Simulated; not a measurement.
# Ga2I6, a composed functional: a self-consistent calculation at fixed positions

Program: an electronic-structure code (development build), plane waves with its own PAW datasets. The cell is a known structure type with other elements put in, at an estimated volume. It was generated, and needn't be a real material.

## Input

Lengths are in Å, energies in eV and positions fractional. Keys for the starting density, mixing and convergence are left out.

```yaml
crystal:
  lattice:
    - [6.777665, 0.0, 0.0]
    - [0.0, 6.777665, 0.0]
    - [0.0, 0.0, 6.777665]
  atoms:
    - { symbol: Ga, position: [0.0, 0.0, 0.0] }
    - { symbol: Ga, position: [0.5, 0.5, 0.5] }
    - { symbol: I, position: [0.25, 0.0, 0.5] }
    - { symbol: I, position: [0.5, 0.75, 0.0] }
    - { symbol: I, position: [0.75, 0.0, 0.5] }
    - { symbol: I, position: [0.5, 0.25, 0.0] }
    - { symbol: I, position: [0.0, 0.5, 0.75] }
    - { symbol: I, position: [0.0, 0.5, 0.25] }
kpoints:
  mp_grid: { grid: [3, 3, 3], shift: [0.0, 0.0, 0.0] }
magnetization:
  spin_polarized: false
scf:
  occupations: { method: methfessel_paxton, width: 0.1169 }
  lower_state_search: "off"
hamiltonian:
  pseudopotentials: { kind: paw }
  xc:
    exchange: { pbe: { weight: 1.0, kappa: 1.266, mu: 0.2505 } }
    correlation: { pbe: { weight: 1.0, beta: 0.0692 } }
basis:
  ecutwfc: 420
```

## Result

- Free energy: -52892.7006 eV per cell, -6611.5876 eV per atom (its zero depends on the PAW datasets)
- Energy extrapolated to zero smearing: -52892.6864 eV per cell
- Valence electrons: 128
- k-points at the start of the run: 4
- Spin: not polarised

Electrons near each atom are the smooth valence density's integral over a sphere (radii in Å: Ga 1.40, I 1.40). The spheres may overlap, only waves up to 11 Å⁻¹ are summed, and the values aren't ionic charges.

| Atom | Electrons |
|---|---|
| Ga 1 | 11.39 |
| Ga 2 | 11.39 |
| I 3 | 14.97 |
| I 4 | 14.97 |
| I 5 | 14.97 |
| I 6 | 14.97 |
| I 7 | 14.97 |
| I 8 | 14.97 |

Long-wave Fourier components of the smooth valence density, as its integral over the cell times exp(-iG·r), in electrons:

| h k l | d, Å | Re | Im |
|---|---|---|---|
| 0 1 1 | 4.793 | -5.45 | 0.00 |
| 0 1 -1 | 4.793 | -5.45 | 0.00 |
| 1 0 1 | 4.793 | -5.45 | 0.00 |
| 1 0 -1 | 4.793 | -5.45 | 0.00 |
| 1 1 0 | 4.793 | -5.45 | 0.00 |
| 1 -1 0 | 4.793 | -5.45 | 0.00 |
| 0 0 2 | 3.389 | 40.7 | 0.00 |
| 0 2 0 | 3.389 | 40.7 | 0.00 |
| 2 0 0 | 3.389 | 40.7 | 0.00 |
| 0 1 2 | 3.031 | 40.7 | 0.00 |
| 0 1 -2 | 3.031 | 40.7 | 0.00 |
| 0 2 1 | 3.031 | -40.7 | 0.00 |
| 0 2 -1 | 3.031 | -40.7 | 0.00 |
| 1 0 2 | 3.031 | -40.7 | 0.00 |

This state isn't known to be the ground state.
